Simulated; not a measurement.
# S4C2N2Cu, PBE: a self-consistent calculation at fixed positions

Program: an electronic-structure code (development build), plane waves with its own PAW datasets. The system is an isolated atom, molecule or cluster in a periodic box.

## Input

Lengths are in Å, energies in eV and positions fractional. Keys for the starting density, mixing and convergence are left out.

```yaml
crystal:
  lattice:
    - [14.334836, 0.0, 0.0]
    - [0.0, 13.979561, 0.0]
    - [0.0, 0.0, 12.894363]
  atoms:
    - { symbol: S, position: [0.463899577, 0.447165332, 0.673119025] }
    - { symbol: S, position: [0.705966508, 0.458424542, 0.528639682] }
    - { symbol: C, position: [0.47580431, 0.301506027, 0.420956561] }
    - { symbol: "N", position: [0.479911689, 0.374983107, 0.457987649] }
    - { symbol: C, position: [0.528064064, 0.698493973, 0.594814388] }
    - { symbol: "N", position: [0.523169296, 0.626657018, 0.545252591] }
    - { symbol: S, position: [0.294033492, 0.550081595, 0.467150877] }
    - { symbol: S, position: [0.540787662, 0.559974786, 0.326880975] }
    - { symbol: Cu, position: [0.502750302, 0.507721869, 0.501055251], spin: 1 }
kpoints:
  mp_grid: { grid: [1, 1, 1], shift: [0.0, 0.0, 0.0] }
magnetization:
  spin_polarized: true
scf:
  occupations: { method: gaussian, width: 0.0196 }
hamiltonian:
  pseudopotentials: { kind: paw }
  xc: pbe
basis:
  ecutwfc: 420
```

## Result

- Free energy: -11488.2241 eV per cell, -1276.4693 eV per atom (its zero depends on the PAW datasets)
- Energy extrapolated to zero smearing: -11488.2241 eV per cell
- Valence electrons: 61
- k-points at the start of the run: 1
- Spin: collinear
- Total spin moment of the cell: about 7.0 μB

Electrons near each atom are the smooth valence density's integral over a sphere (radii in Å: S 1.32, C 1.06, N 1.02, Cu 1.40). The spheres may overlap, only waves up to 11 Å⁻¹ are summed, and the values aren't ionic charges. The spin moments are the program's own, from other spheres that don't overlap.

| Atom | Electrons | Spin moment, μB |
|---|---|---|
| S 1 | 4.77 | 0.92 |
| S 2 | 4.69 | 1.62 |
| C 3 | 4.53 | 0.01 |
| N 4 | 5.40 | 0.02 |
| C 5 | 4.29 | 0.00 |
| N 6 | 5.37 | 0.02 |
| S 7 | 4.69 | 1.65 |
| S 8 | 4.78 | 0.90 |
| Cu 9 | 18.92 | 0.10 |

Long-wave Fourier components of the smooth valence density, as its integral over the cell times exp(-iG·r), in electrons:

| h k l | d, Å | Re | Im |
|---|---|---|---|
| 1 0 0 | 14.335 | -50.6 | 0.67 |
| 0 1 0 | 13.980 | -49.6 | 1.45 |
| 0 0 1 | 12.894 | -51.2 | 0.40 |
| 1 1 0 | 10.008 | 40.2 | -1.78 |
| 1 -1 0 | 10.008 | 40.4 | 0.56 |
| 1 0 1 | 9.587 | 41.1 | -1.05 |
| 1 0 -1 | 9.587 | 42.6 | -0.03 |
| 0 1 1 | 9.478 | 40.0 | -1.30 |
| 0 1 -1 | 9.478 | 43.5 | -0.83 |
| 1 1 1 | 7.906 | -31.5 | 1.58 |
| 1 1 -1 | 7.906 | -36.3 | 1.15 |
| 1 -1 1 | 7.906 | -35.0 | 0.15 |
| 1 -1 -1 | 7.906 | -30.9 | -0.75 |
| 2 0 0 | 7.167 | 34.1 | -1.22 |

This state isn't known to be the ground state.
